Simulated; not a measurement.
# Lu2Ti2O2, r2SCAN: a self-consistent calculation at fixed positions

Program: an electronic-structure code (development build), plane waves with its own PAW datasets. The cell is a known structure type with other elements put in, at an estimated volume. It was generated, and needn't be a real material.

## Input

Lengths are in Å, energies in eV and positions fractional. Keys for the starting density, mixing and convergence are left out.

```yaml
crystal:
  lattice:
    - [3.322285, 0.0, 0.0]
    - [0.0, 3.322285, 0.0]
    - [0.0, 0.0, 7.912006]
  atoms:
    - { symbol: Lu, position: [0.75, 0.75, 0.38386] }
    - { symbol: Lu, position: [0.25, 0.25, 0.61614] }
    - { symbol: Ti, position: [0.25, 0.25, 0.17918] }
    - { symbol: Ti, position: [0.75, 0.75, 0.82082] }
    - { symbol: O, position: [0.75, 0.25, 0.5] }
    - { symbol: O, position: [0.25, 0.75, 0.5] }
kpoints:
  mp_grid: { grid: [5, 5, 3], shift: [0.0, 0.0, 0.5] }
magnetization:
  spin_polarized: false
scf:
  occupations: { method: fermi_dirac }
  lower_state_search: "off"
hamiltonian:
  pseudopotentials: { kind: paw }
  xc: r2scan
basis:
  ecutwfc: 500
```

## Result

- Free energy: -35627.5780 eV per cell, -5937.9297 eV per atom (its zero depends on the PAW datasets)
- Energy extrapolated to zero smearing: -35627.4601 eV per cell
- Valence electrons: 86
- k-points at the start of the run: 12
- Spin: not polarised

Electrons near each atom are the smooth valence density's integral over a sphere (radii in Å: Lu 1.40, Ti 1.40, O 0.95). The spheres may overlap, only waves up to 11 Å⁻¹ are summed, and the values aren't ionic charges.

| Atom | Electrons |
|---|---|
| Lu 1 | 24.73 |
| Lu 2 | 24.73 |
| Ti 3 | 10.71 |
| Ti 4 | 10.71 |
| O 5 | 6.24 |
| O 6 | 6.24 |

Long-wave Fourier components of the smooth valence density, as its integral over the cell times exp(-iG·r), in electrons:

| h k l | d, Å | Re | Im |
|---|---|---|---|
| 0 0 1 | 7.912 | -36.8 | 0.00 |
| 0 0 2 | 3.956 | 3.32 | 0.00 |
| 0 1 1 | 3.063 | 10.3 | 0.00 |
| 0 1 -1 | 3.063 | -10.3 | 0.00 |
| 1 0 1 | 3.063 | 10.3 | 0.00 |
| 1 0 -1 | 3.063 | -10.3 | 0.00 |
| 0 0 3 | 2.637 | -2.90 | 0.00 |
| 0 1 2 | 2.544 | -40.7 | 0.00 |
| 0 1 -2 | 2.544 | 40.7 | 0.00 |
| 1 0 2 | 2.544 | -40.7 | 0.00 |
| 1 0 -2 | 2.544 | 40.7 | 0.00 |
| 1 1 0 | 2.349 | -33.0 | 0.00 |
| 1 -1 0 | 2.349 | 33.0 | 0.00 |
| 1 1 1 | 2.252 | 8.96 | 0.00 |

This state isn't known to be the ground state.
